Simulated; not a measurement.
# CrNaO2, a composed functional: a self-consistent calculation at fixed positions

Program: an electronic-structure code (development build), plane waves with its own PAW datasets. The cell is a known structure type with other elements put in, at an estimated volume. It was generated, and needn't be a real material.

## Input

Lengths are in Å, energies in eV and positions fractional. Keys for the starting density, mixing and convergence are left out.

```yaml
crystal:
  lattice:
    - [1.480495, 2.564292, 0.0]
    - [-1.480495, 2.564292, 0.0]
    - [0.0, -1.709525, 5.393066]
  atoms:
    - { symbol: Cr, position: [0.5, 0.5, 0.5], spin: 3.0 }
    - { symbol: Na, position: [0.0, 0.0, 0.0], spin: 0.0 }
    - { symbol: O, position: [0.235, 0.235, 0.705], spin: 0.0 }
    - { symbol: O, position: [0.765, 0.765, 0.295], spin: 0.0 }
kpoints:
  mp_grid: { grid: [4, 4, 2], shift: [0, 0, 0] }
magnetization:
  spin_polarized: true
scf:
  occupations: { method: fermi_dirac }
hamiltonian:
  pseudopotentials: { kind: paw }
  xc: { exchange: pbesol, correlation: pbesol, exx: { coeff: 0.274 } }
basis:
  ecutwfc: 420
```

## Result

The hybrid ran on the mesh above. Its free energy and density were then corrected to a 7×7×4 mesh, by adding the change that a PBEsol run showed between the two meshes.

- Free energy: -5966.0906 eV per cell, -1491.5227 eV per atom (its zero depends on the PAW datasets)
- Valence electrons: 35
- k-points at the start of the run: 14
- Spin: collinear
- Total spin moment of the cell: about 3.0 μB

Electrons near each atom are the smooth valence density's integral over a sphere (radii in Å: Cr 1.40, Na 1.40, O 0.95). The spheres may overlap, only waves up to 11 Å⁻¹ are summed, and the values aren't ionic charges. The spin moments are the program's own, from other spheres that don't overlap.

| Atom | Electrons | Spin moment, μB |
|---|---|---|
| Cr 1 | 13.83 | 2.52 |
| Na 2 | 8.58 | 0.00 |
| O 3 | 5.76 | 0.01 |
| O 4 | 5.76 | 0.01 |

Long-wave Fourier components of the smooth valence density, as its integral over the cell times exp(-iG·r), in electrons:

| h k l | d, Å | Re | Im |
|---|---|---|---|
| 0 0 1 | 5.393 | -7.12 | 0.00 |
| 0 0 2 | 2.696 | 7.83 | 0.00 |
| 1 0 0 | 2.533 | -1.27 | 0.00 |
| 0 1 0 | 2.533 | -1.27 | 0.00 |
| 1 1 -1 | 2.533 | -1.27 | 0.00 |
| 1 0 -1 | 2.444 | 6.49 | 0.00 |
| 0 1 -1 | 2.444 | 6.49 | 0.00 |
| 1 1 0 | 2.444 | 6.49 | 0.00 |
| 1 0 1 | 2.166 | 19.1 | 0.00 |
| 0 1 1 | 2.166 | 19.1 | 0.00 |
| 1 1 -2 | 2.166 | 19.1 | 0.00 |
| 1 0 -2 | 2.010 | 1.44 | 0.00 |
| 0 1 -2 | 2.010 | 1.44 | 0.00 |
| 1 1 1 | 2.010 | 1.44 | 0.00 |

This state isn't known to be the ground state.
